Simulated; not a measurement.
# Ga6Y2Bi4La2Au2, a composed functional: a self-consistent calculation at fixed positions

Program: an electronic-structure code (development build), plane waves with its own PAW datasets. The cell is a stack of two films. It was generated, and needn't be a real material.

## Input

Lengths are in Å, energies in eV and positions fractional. Keys for the starting density, mixing and convergence are left out.

```yaml
crystal:
  lattice:
    - [4.384964, -0.001094, 0.001431]
    - [-0.001094, 4.393859, -0.002326]
    - [0.006283, -0.01021, 19.267213]
  atoms:
    - { symbol: Ga, position: [0.283316, 0.300634, 0.054134] }
    - { symbol: Ga, position: [0.250774, 0.327512, 0.254753] }
    - { symbol: Ga, position: [0.755569, 0.30286, 0.156916] }
    - { symbol: Ga, position: [0.743385, 0.314856, 0.357499] }
    - { symbol: Ga, position: [0.26107, 0.814665, 0.147268] }
    - { symbol: Ga, position: [0.248842, 0.791941, 0.35425] }
    - { symbol: "Y", position: [0.754712, 0.820161, 0.046413] }
    - { symbol: "Y", position: [0.758327, 0.781948, 0.255455] }
    - { symbol: Bi, position: [0.684549, 0.134962, 0.828488] }
    - { symbol: Bi, position: [0.213531, 0.669163, 0.478569] }
    - { symbol: La, position: [0.202849, 0.636452, 0.790644] }
    - { symbol: La, position: [0.686392, 0.146693, 0.503813] }
    - { symbol: Bi, position: [0.22542, 0.156619, 0.643859] }
    - { symbol: Bi, position: [0.706427, 0.672848, 0.647988] }
    - { symbol: Au, position: [0.190333, 0.177944, 0.919652] }
    - { symbol: Au, position: [0.688784, 0.658994, 0.917757] }
kpoints:
  mp_grid: { grid: [4, 4, 1], shift: [0.5, 0.5, 0.5] }
magnetization:
  spin_polarized: false
scf:
  occupations: { method: fermi_dirac }
  lower_state_search: "off"
hamiltonian:
  pseudopotentials: { kind: paw }
  xc:
    exchange: { pbe: { weight: 1.0, kappa: 0.546, mu: 0.1733 } }
    correlation: pbesol
basis:
  ecutwfc: 420
```

## Result

- Free energy: -118111.7498 eV per cell, -7381.9844 eV per atom (its zero depends on the PAW datasets)
- Energy extrapolated to zero smearing: -118111.6145 eV per cell
- Valence electrons: 220
- k-points at the start of the run: 8
- Spin: not polarised

Electrons near each atom are the smooth valence density's integral over a sphere (radii in Å: Ga 1.40, Y 1.40, Bi 1.40, La 1.40, Au 1.40). The spheres may overlap, only waves up to 11 Å⁻¹ are summed, and the values aren't ionic charges.

| Atom | Electrons |
|---|---|
| Ga 1 | 11.97 |
| Ga 2 | 11.97 |
| Ga 3 | 12.04 |
| Ga 4 | 11.95 |
| Ga 5 | 12.04 |
| Ga 6 | 12.13 |
| Y 7 | 8.99 |
| Y 8 | 9.06 |
| Bi 9 | 13.11 |
| Bi 10 | 13.16 |
| La 11 | 8.29 |
| La 12 | 8.32 |
| Bi 13 | 12.94 |
| Bi 14 | 12.93 |
| Au 15 | 17.86 |
| Au 16 | 17.95 |

Long-wave Fourier components of the smooth valence density, as its integral over the cell times exp(-iG·r), in electrons:

| h k l | d, Å | Re | Im |
|---|---|---|---|
| 0 0 1 | 19.267 | 19.8 | -8.91 |
| 0 0 2 | 9.634 | 0.02 | 12.3 |
| 0 0 3 | 6.422 | -1.24 | 19.5 |
| 0 0 4 | 4.817 | -30.0 | 11.0 |
| 0 1 0 | 4.394 | -3.53 | -4.53 |
| 1 0 0 | 4.385 | -6.31 | -7.52 |
| 0 1 -1 | 4.285 | 3.34 | -17.9 |
| 0 1 1 | 4.283 | 2.87 | -3.53 |
| 1 0 1 | 4.276 | -11.4 | 1.71 |
| 1 0 -1 | 4.275 | 5.93 | 6.86 |
| 0 1 -2 | 3.999 | 2.07 | 5.62 |
| 0 1 2 | 3.996 | 1.26 | 1.38 |
| 1 0 2 | 3.992 | -6.06 | -4.17 |
| 1 0 -2 | 3.990 | 4.89 | -5.01 |

This state isn't known to be the ground state.
